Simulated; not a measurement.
# Cr2O4Au2, a composed functional: a self-consistent calculation at fixed positions

Program: an electronic-structure code (development build), plane waves with its own PAW datasets. The cell is a known structure type with other elements put in, at an estimated volume. It was generated, and needn't be a real material.

## Input

Lengths are in Å, energies in eV and positions fractional. Keys for the starting density, mixing and convergence are left out.

```yaml
crystal:
  lattice:
    - [1.51155661, 2.61809046, 0.0]
    - [-1.51155661, 2.61809046, 0.0]
    - [0.0, 0.0, 12.33019988]
  atoms:
    - { symbol: Cr, position: [0.0, 0.0, 0.0] }
    - { symbol: Cr, position: [0.0, 0.0, 0.5] }
    - { symbol: O, position: [0.3333, 0.3334, 0.0833] }
    - { symbol: O, position: [0.6666, 0.6667, 0.5833] }
    - { symbol: O, position: [0.3333, 0.3334, 0.4167] }
    - { symbol: O, position: [0.6667, 0.6667, 0.9167] }
    - { symbol: Au, position: [0.3333, 0.3334, 0.25] }
    - { symbol: Au, position: [0.6666, 0.6667, 0.75] }
kpoints:
  mp_grid: { grid: [7, 7, 2], shift: [0.0, 0.0, 0.5] }
magnetization:
  spin_polarized: false
scf:
  occupations: { method: fermi_dirac }
  lower_state_search: "off"
hamiltonian:
  pseudopotentials: { kind: paw }
  xc: { exchange: pbe, correlation: lyp }
basis:
  ecutwfc: 420
```

## Result

- Free energy: -35297.5218 eV per cell, -4412.1902 eV per atom (its zero depends on the PAW datasets)
- Energy extrapolated to zero smearing: -35297.3393 eV per cell
- Valence electrons: 90
- k-points at the start of the run: 49
- Spin: not polarised

Electrons near each atom are the smooth valence density's integral over a sphere (radii in Å: Cr 1.40, O 0.95, Au 1.40). The spheres may overlap, only waves up to 11 Å⁻¹ are summed, and the values aren't ionic charges.

| Atom | Electrons |
|---|---|
| Cr 1 | 13.88 |
| Cr 2 | 13.88 |
| O 3 | 5.72 |
| O 4 | 5.72 |
| O 5 | 5.72 |
| O 6 | 5.72 |
| Au 7 | 17.92 |
| Au 8 | 17.92 |

Long-wave Fourier components of the smooth valence density, as its integral over the cell times exp(-iG·r), in electrons:

| h k l | d, Å | Re | Im |
|---|---|---|---|
| 0 0 2 | 6.165 | 2.53 | 0.00 |
| 0 0 4 | 3.083 | 34.1 | 0.00 |
| 0 1 0 | 2.618 | -1.24 | 0.01 |
| 1 0 0 | 2.618 | -1.23 | 0.00 |
| 1 1 0 | 2.618 | -1.23 | 0.00 |
| 0 1 1 | 2.561 | -24.0 | 0.01 |
| 0 1 -1 | 2.561 | 24.0 | -0.01 |
| 1 0 1 | 2.561 | -24.0 | -0.01 |
| 1 0 -1 | 2.561 | 24.0 | 0.01 |
| 1 1 1 | 2.561 | 24.0 | 0.00 |
| 1 1 -1 | 2.561 | -24.0 | 0.00 |
| 0 1 2 | 2.410 | 21.3 | 0.00 |
| 0 1 -2 | 2.410 | 21.3 | 0.00 |
| 1 0 2 | 2.410 | 21.3 | 0.00 |

This state isn't known to be the ground state.
